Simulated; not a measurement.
# Li4Si8Ca4, PBE: a self-consistent calculation at fixed positions

Program: an electronic-structure code (development build), plane waves with its own PAW datasets. The cell is a crystal's, with a point defect. It was generated, and needn't be a real material.

## Input

Lengths are in Å, energies in eV and positions fractional. Keys for the starting density, mixing and convergence are left out.

```yaml
crystal:
  lattice:
    - [8.026624, 0.011987, 0.027585]
    - [0.005708, 3.791312, -0.030695]
    - [0.036953, -0.086351, 10.760283]
  atoms:
    - { symbol: Li, position: [0.218636, 0.259174, 0.440412] }
    - { symbol: Si, position: [0.266809, 0.709313, 0.938527] }
    - { symbol: Si, position: [0.728275, 0.257702, 0.084874] }
    - { symbol: Si, position: [0.786376, 0.78884, 0.558203] }
    - { symbol: Li, position: [0.006891, 0.29104, 0.620795] }
    - { symbol: Li, position: [0.51446, 0.725837, 0.104978] }
    - { symbol: Si, position: [0.496942, 0.29985, 0.889069] }
    - { symbol: Li, position: [0.990386, 0.778022, 0.374755] }
    - { symbol: Si, position: [0.65727, 0.253788, 0.682453] }
    - { symbol: Si, position: [0.833061, 0.761674, 0.180027] }
    - { symbol: Si, position: [0.160587, 0.29099, 0.820695] }
    - { symbol: Si, position: [0.32952, 0.742764, 0.333134] }
    - { symbol: Ca, position: [0.12655, 0.253999, 0.113905] }
    - { symbol: Ca, position: [0.375255, 0.758066, 0.619582] }
    - { symbol: Ca, position: [0.623946, 0.243992, 0.380308] }
    - { symbol: Ca, position: [0.839123, 0.78544, 0.882049] }
kpoints:
  mp_grid: { grid: [3, 5, 2], shift: [0.0, 0.5, 0.0] }
magnetization:
  spin_polarized: false
scf:
  occupations: { method: fermi_dirac }
  lower_state_search: "off"
hamiltonian:
  pseudopotentials: { kind: paw }
  xc: pbe
basis:
  ecutwfc: 420
```

## Result

- Free energy: -13175.4493 eV per cell, -823.4656 eV per atom (its zero depends on the PAW datasets)
- Energy extrapolated to zero smearing: -13175.3527 eV per cell
- Valence electrons: 84
- k-points at the start of the run: 16
- Spin: not polarised

Electrons near each atom are the smooth valence density's integral over a sphere (radii in Å: Li 1.40, Si 1.40, Ca 1.40). The spheres may overlap, only waves up to 11 Å⁻¹ are summed, and the values aren't ionic charges.

| Atom | Electrons |
|---|---|
| Li 1 | 2.94 |
| Si 2 | 3.47 |
| Si 3 | 3.49 |
| Si 4 | 3.22 |
| Li 5 | 2.77 |
| Li 6 | 2.83 |
| Si 7 | 3.11 |
| Li 8 | 2.80 |
| Si 9 | 3.27 |
| Si 10 | 3.44 |
| Si 11 | 3.35 |
| Si 12 | 3.10 |
| Ca 13 | 8.48 |
| Ca 14 | 8.46 |
| Ca 15 | 8.47 |
| Ca 16 | 8.45 |

Long-wave Fourier components of the smooth valence density, as its integral over the cell times exp(-iG·r), in electrons:

| h k l | d, Å | Re | Im |
|---|---|---|---|
| 0 0 1 | 10.759 | 1.48 | 0.59 |
| 1 0 0 | 8.027 | -1.84 | 1.95 |
| 1 0 1 | 6.455 | 10.0 | -0.67 |
| 1 0 -1 | 6.412 | 9.20 | 1.73 |
| 0 0 2 | 5.380 | 4.52 | 0.01 |
| 1 0 2 | 4.483 | -8.99 | -2.04 |
| 1 0 -2 | 4.455 | 8.51 | 0.26 |
| 2 0 0 | 4.013 | -5.97 | -1.17 |
| 0 1 0 | 3.791 | 0.11 | 0.11 |
| 2 0 1 | 3.769 | -14.8 | -2.44 |
| 2 0 -1 | 3.752 | 10.5 | 0.27 |
| 0 1 -1 | 3.594 | 7.92 | 0.43 |
| 0 0 3 | 3.586 | 1.03 | -1.79 |
| 0 1 1 | 3.558 | -9.60 | 0.38 |

This state isn't known to be the ground state.
